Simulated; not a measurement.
# Ti4O6, r2SCAN +U: a self-consistent calculation at fixed positions

Program: an electronic-structure code (development build), plane waves with its own PAW datasets. The cell matches entry 1010582 of the Crystallography Open Database, at 1.000 times its volume per atom.

## Input

Lengths are in Å, energies in eV and positions fractional. Keys for the starting density, mixing and convergence are left out.

```yaml
crystal:
  lattice:
    - [5.42, 0.0, 0.0]
    - [2.96542, 4.53682, 0.0]
    - [2.96542, 1.6044, 4.24365]
  atoms:
    - { symbol: Ti, position: [0.1, 0.1, 0.1], spin: 1.0 }
    - { symbol: Ti, position: [0.4, 0.4, 0.4], spin: -1.0 }
    - { symbol: Ti, position: [0.9, 0.9, 0.9], spin: 1.0 }
    - { symbol: Ti, position: [0.6, 0.6, 0.6], spin: -1.0 }
    - { symbol: O, position: [0.7, 0.8, 0.25], spin: 0.0 }
    - { symbol: O, position: [0.25, 0.7, 0.8], spin: 0.0 }
    - { symbol: O, position: [0.8, 0.25, 0.7], spin: 0.0 }
    - { symbol: O, position: [0.3, 0.2, 0.75], spin: 0.0 }
    - { symbol: O, position: [0.75, 0.3, 0.2], spin: 0.0 }
    - { symbol: O, position: [0.2, 0.75, 0.3], spin: 0.0 }
kpoints:
  mp_grid: { grid: [4, 4, 4], shift: [0.0, 0.0, 0.0] }
magnetization:
  spin_polarized: true
scf:
  occupations: { method: fermi_dirac, width: 0.0326 }
hamiltonian:
  pseudopotentials: { kind: paw }
  xc: r2scan
  hubbard:
    projectors: all-electron-ortho-atomic
    sites: [{ species: Ti, l: d, u_eff: 6.32 }]
basis:
  ecutwfc: 500
```

## Result

- Free energy: -13391.8950 eV per cell, -1339.1895 eV per atom (its zero depends on the PAW datasets)
- Energy extrapolated to zero smearing: -13391.8950 eV per cell
- Valence electrons: 84
- k-points at the start of the run: 36 (the crystal's symmetry wasn't imposed)
- Spin: collinear
- Total spin moment of the cell: about 0.0 μB

Electrons near each atom are the smooth valence density's integral over a sphere (radii in Å: Ti 1.40, O 0.95). The spheres may overlap, only waves up to 11 Å⁻¹ are summed, and the values aren't ionic charges. The spin moments are the program's own, from other spheres that don't overlap.

| Atom | Electrons | Spin moment, μB |
|---|---|---|
| Ti 1 | 15.58 | 0.29 |
| Ti 2 | 15.58 | -0.29 |
| Ti 3 | 15.58 | -0.29 |
| Ti 4 | 15.58 | 0.29 |
| O 5 | 6.47 | 0.00 |
| O 6 | 6.47 | 0.00 |
| O 7 | 6.47 | 0.00 |
| O 8 | 6.47 | 0.00 |
| O 9 | 6.47 | 0.00 |
| O 10 | 6.47 | 0.00 |

Long-wave Fourier components of the smooth valence density, as its integral over the cell times exp(-iG·r), in electrons:

| h k l | d, Å | Re | Im |
|---|---|---|---|
| 0 1 1 | 3.732 | 19.7 | 0.00 |
| 1 0 1 | 3.732 | 19.7 | 0.00 |
| 1 1 0 | 3.732 | 19.7 | 0.00 |
| 1 2 1 | 2.704 | -29.3 | 0.00 |
| 2 1 1 | 2.704 | -29.3 | 0.00 |
| 1 1 2 | 2.704 | -29.3 | 0.00 |
| 1 -1 0 | 2.579 | 17.0 | 0.00 |
| 0 1 -1 | 2.579 | 17.0 | 0.00 |
| 1 0 -1 | 2.579 | 17.0 | 0.00 |
| 2 2 2 | 2.264 | -40.5 | 0.00 |
| 0 2 1 | 2.241 | 8.80 | 0.00 |
| 1 2 0 | 2.241 | -8.80 | 0.00 |
| 2 0 1 | 2.241 | -8.80 | 0.00 |
| 2 1 0 | 2.241 | 8.80 | 0.00 |

This state isn't known to be the ground state.
